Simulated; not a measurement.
# O2Pa2Br6, PBE: a self-consistent calculation at fixed positions

Program: an electronic-structure code (development build), plane waves with its own PAW datasets. The cell is strained, with displaced atoms. It was generated, and needn't be a real material.

## Input

Lengths are in Å, energies in eV and positions fractional. Keys for the starting density, mixing and convergence are left out.

```yaml
crystal:
  lattice:
    - [-0.022993, 4.057393, 0.029206]
    - [8.678186, -2.078921, -0.273088]
    - [4.102231, -0.086757, -8.650627]
  atoms:
    - { symbol: O, position: [0.713899, 0.465151, 0.577203] }
    - { symbol: O, position: [0.259467, 0.534289, 0.422961] }
    - { symbol: Pa, position: [0.199134, 0.393929, 0.696512] }
    - { symbol: Pa, position: [0.821723, 0.607817, 0.320468] }
    - { symbol: Br, position: [0.337087, 0.664737, 0.746524] }
    - { symbol: Br, position: [0.694955, 0.345904, 0.245842] }
    - { symbol: Br, position: [0.600519, 0.231596, 0.941787] }
    - { symbol: Br, position: [0.405112, 0.774713, 0.048864] }
    - { symbol: Br, position: [0.059214, 0.097739, 0.657092] }
    - { symbol: Br, position: [0.958372, 0.904876, 0.358944] }
kpoints:
  mp_grid: { grid: [5, 3, 2], shift: [0.0, 0.0, 0.5] }
magnetization:
  spin_polarized: false
scf:
  occupations: { method: fermi_dirac }
  lower_state_search: "off"
hamiltonian:
  pseudopotentials: { kind: paw }
  xc: pbe
basis:
  ecutwfc: 420
```

## Result

- Free energy: -45144.9898 eV per cell, -4514.4990 eV per atom (its zero depends on the PAW datasets)
- Energy extrapolated to zero smearing: -45144.9890 eV per cell
- Valence electrons: 80
- k-points at the start of the run: 15
- Spin: not polarised

Electrons near each atom are the smooth valence density's integral over a sphere (radii in Å: O 0.95, Pa 1.40, Br 1.40). The spheres may overlap, only waves up to 11 Å⁻¹ are summed, and the values aren't ionic charges.

| Atom | Electrons |
|---|---|
| O 1 | 5.75 |
| O 2 | 5.76 |
| Pa 3 | 9.70 |
| Pa 4 | 9.76 |
| Br 5 | 6.10 |
| Br 6 | 6.08 |
| Br 7 | 6.08 |
| Br 8 | 6.03 |
| Br 9 | 6.04 |
| Br 10 | 6.05 |

Long-wave Fourier components of the smooth valence density, as its integral over the cell times exp(-iG·r), in electrons:

| h k l | d, Å | Re | Im |
|---|---|---|---|
| 0 0 1 | 8.524 | -14.3 | 1.12 |
| 0 1 1 | 7.736 | 24.6 | -0.85 |
| 0 1 0 | 7.720 | -22.9 | 0.20 |
| 0 1 2 | 4.758 | -1.28 | 1.10 |
| 0 1 -1 | 4.747 | 0.57 | -0.91 |
| 0 2 1 | 4.335 | -19.1 | 0.33 |
| 0 0 2 | 4.262 | -9.24 | 1.37 |
| 1 -1 0 | 3.928 | 1.00 | -0.40 |
| 1 0 0 | 3.920 | 1.13 | -0.41 |
| 0 2 2 | 3.868 | 5.97 | 0.02 |
| 0 2 0 | 3.860 | 3.88 | 0.52 |
| 1 -1 -1 | 3.757 | 3.03 | -0.85 |
| 1 0 1 | 3.708 | 2.70 | -1.76 |
| 1 0 -1 | 3.431 | -22.1 | 1.65 |

This state isn't known to be the ground state.
